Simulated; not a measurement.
# O7SrNb2Li2, r2SCAN: a self-consistent calculation at fixed positions

Program: an electronic-structure code (development build), plane waves with its own PAW datasets. The cell matches entry 7221012 of the Crystallography Open Database, at 1.000 times its volume per atom.

## Input

Lengths are in Å, energies in eV and positions fractional. Keys for the starting density, mixing and convergence are left out.

```yaml
crystal:
  lattice:
    - [-2.796541, 2.80024, 0.0]
    - [2.796541, 0.0, 9.004182]
    - [2.796541, 2.80024, 0.0]
  atoms:
    - { symbol: O, position: [0.2855, 0.571, 0.7145] }
    - { symbol: O, position: [0.7145, 0.429, 0.2855] }
    - { symbol: Sr, position: [0.0, 0.0, 0.0] }
    - { symbol: O, position: [0.5, 0.0, 0.5] }
    - { symbol: Nb, position: [0.38456, 0.76912, 0.61544] }
    - { symbol: Nb, position: [0.61544, 0.23088, 0.38456] }
    - { symbol: Li, position: [0.25, 0.5, 0.25] }
    - { symbol: Li, position: [0.75, 0.5, 0.75] }
    - { symbol: O, position: [0.1073, 0.2146, 0.3927] }
    - { symbol: O, position: [0.3927, 0.7854, 0.1073] }
    - { symbol: O, position: [0.8927, 0.7854, 0.6073] }
    - { symbol: O, position: [0.6073, 0.2146, 0.8927] }
kpoints:
  mp_grid: { grid: [5, 2, 5], shift: [0.0, 0.5, 0.0] }
magnetization:
  spin_polarized: false
scf:
  occupations: { method: gaussian, width: 0.0618 }
  lower_state_search: "off"
hamiltonian:
  pseudopotentials: { kind: paw }
  xc: r2scan
basis:
  ecutwfc: 500
```

## Result

- Free energy: -17089.2615 eV per cell, -1424.1051 eV per atom (its zero depends on the PAW datasets)
- Energy extrapolated to zero smearing: -17089.2615 eV per cell
- Valence electrons: 84
- k-points at the start of the run: 15
- Spin: not polarised

Electrons near each atom are the smooth valence density's integral over a sphere (radii in Å: O 0.95, Sr 1.40, Nb 1.40, Li 1.40). The spheres may overlap, only waves up to 11 Å⁻¹ are summed, and the values aren't ionic charges.

| Atom | Electrons |
|---|---|
| O 1 | 5.85 |
| O 2 | 5.85 |
| Sr 3 | 8.03 |
| O 4 | 5.79 |
| Nb 5 | 12.32 |
| Nb 6 | 12.32 |
| Li 7 | 3.12 |
| Li 8 | 3.12 |
| O 9 | 5.82 |
| O 10 | 5.82 |
| O 11 | 5.82 |
| O 12 | 5.82 |

Long-wave Fourier components of the smooth valence density, as the integral over the cell of the density times exp(-iG·r), in electrons:

| h k l | d, Å | Re | Im |
|---|---|---|---|
| 0 1 0 | 9.004 | 6.71 | 0.00 |
| 0 2 0 | 4.502 | -13.8 | 0.00 |
| 0 0 1 | 3.865 | -13.8 | 0.00 |
| 0 1 1 | 3.865 | -13.8 | 0.00 |
| 1 0 0 | 3.865 | -13.8 | 0.00 |
| 1 -1 0 | 3.865 | -13.8 | 0.00 |
| 0 1 -1 | 3.304 | 14.5 | 0.00 |
| 0 2 1 | 3.304 | 14.5 | 0.00 |
| 1 1 0 | 3.304 | 14.5 | 0.00 |
| 1 -2 0 | 3.304 | 14.5 | 0.00 |
| 0 3 0 | 3.001 | -12.4 | 0.00 |
| 1 0 1 | 2.800 | 8.63 | 0.00 |
| 1 -1 -1 | 2.796 | 8.62 | 0.00 |
| 1 1 1 | 2.674 | 1.78 | 0.00 |

This state isn't known to be the ground state.
